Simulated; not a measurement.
# Pb2Ti2O6, a composed functional: a self-consistent calculation at fixed positions

Program: an electronic-structure code (development build), plane waves with its own PAW datasets. The cell is strained, with displaced atoms. It was generated, and needn't be a real material.

## Input

Lengths are in Å, energies in eV and positions fractional. Keys for the starting density, mixing and convergence are left out.

```yaml
crystal:
  lattice:
    - [3.848617, -0.080347, -3.964067]
    - [-0.007455, 4.074546, 0.072892]
    - [3.968174, 0.065438, 4.083624]
  atoms:
    - { symbol: Pb, position: [0.991922, 0.978829, 0.971645] }
    - { symbol: Pb, position: [0.519616, 0.987485, 0.500002] }
    - { symbol: Ti, position: [0.974992, 0.542214, 0.485848] }
    - { symbol: Ti, position: [0.522374, 0.519669, 0.005407] }
    - { symbol: O, position: [0.241261, 0.494498, 0.750046] }
    - { symbol: O, position: [0.749173, 0.513357, 0.243763] }
    - { symbol: O, position: [0.014124, 0.980789, 0.459272] }
    - { symbol: O, position: [0.49588, 0.03767, 0.012289] }
    - { symbol: O, position: [0.221016, 0.552848, 0.229315] }
    - { symbol: O, position: [0.764453, 0.500911, 0.73465] }
kpoints:
  mp_grid: { grid: [3, 5, 3], shift: [0.0, 0.5, 0.0] }
magnetization:
  spin_polarized: false
scf:
  occupations: { method: gaussian, width: 0.0512 }
  lower_state_search: "off"
hamiltonian:
  pseudopotentials: { kind: paw }
  xc: { exchange: r2scan, correlation: pbe }
basis:
  ecutwfc: 500
```

## Result

- Free energy: -32266.2914 eV per cell, -3226.6291 eV per atom (its zero depends on the PAW datasets)
- Energy extrapolated to zero smearing: -32266.2914 eV per cell
- Valence electrons: 88
- k-points at the start of the run: 23
- Spin: not polarised

Electrons near each atom are the smooth valence density's integral over a sphere (radii in Å: Pb 1.40, Ti 1.40, O 0.95). The spheres may overlap, only waves up to 11 Å⁻¹ are summed, and the values aren't ionic charges.

| Atom | Electrons |
|---|---|
| Pb 1 | 11.75 |
| Pb 2 | 11.72 |
| Ti 3 | 12.20 |
| Ti 4 | 11.53 |
| O 5 | 5.67 |
| O 6 | 5.85 |
| O 7 | 5.74 |
| O 8 | 5.69 |
| O 9 | 5.67 |
| O 10 | 5.76 |

Long-wave Fourier components of the smooth valence density, as the integral over the cell of the density times exp(-iG·r), in electrons:

| h k l | d, Å | Re | Im |
|---|---|---|---|
| 0 0 1 | 5.691 | 0.44 | -1.05 |
| 1 0 0 | 5.521 | 1.89 | 4.14 |
| 0 1 0 | 4.072 | -8.37 | 6.73 |
| 1 0 -1 | 4.021 | -8.53 | -1.62 |
| 1 0 1 | 3.907 | -8.31 | -1.32 |
| 0 1 1 | 3.347 | 1.58 | -1.70 |
| 1 -1 0 | 3.322 | -1.60 | -5.08 |
| 0 1 -1 | 3.277 | -2.82 | -2.63 |
| 1 1 0 | 3.234 | -0.79 | 1.95 |
| 1 -1 -1 | 2.914 | 19.8 | -0.89 |
| 0 0 2 | 2.845 | 18.0 | 2.33 |
| 1 -1 1 | 2.826 | 17.0 | 3.32 |
| 1 1 1 | 2.813 | 18.4 | -0.28 |
| 1 1 -1 | 2.811 | 18.8 | 0.29 |

This state isn't known to be the ground state.
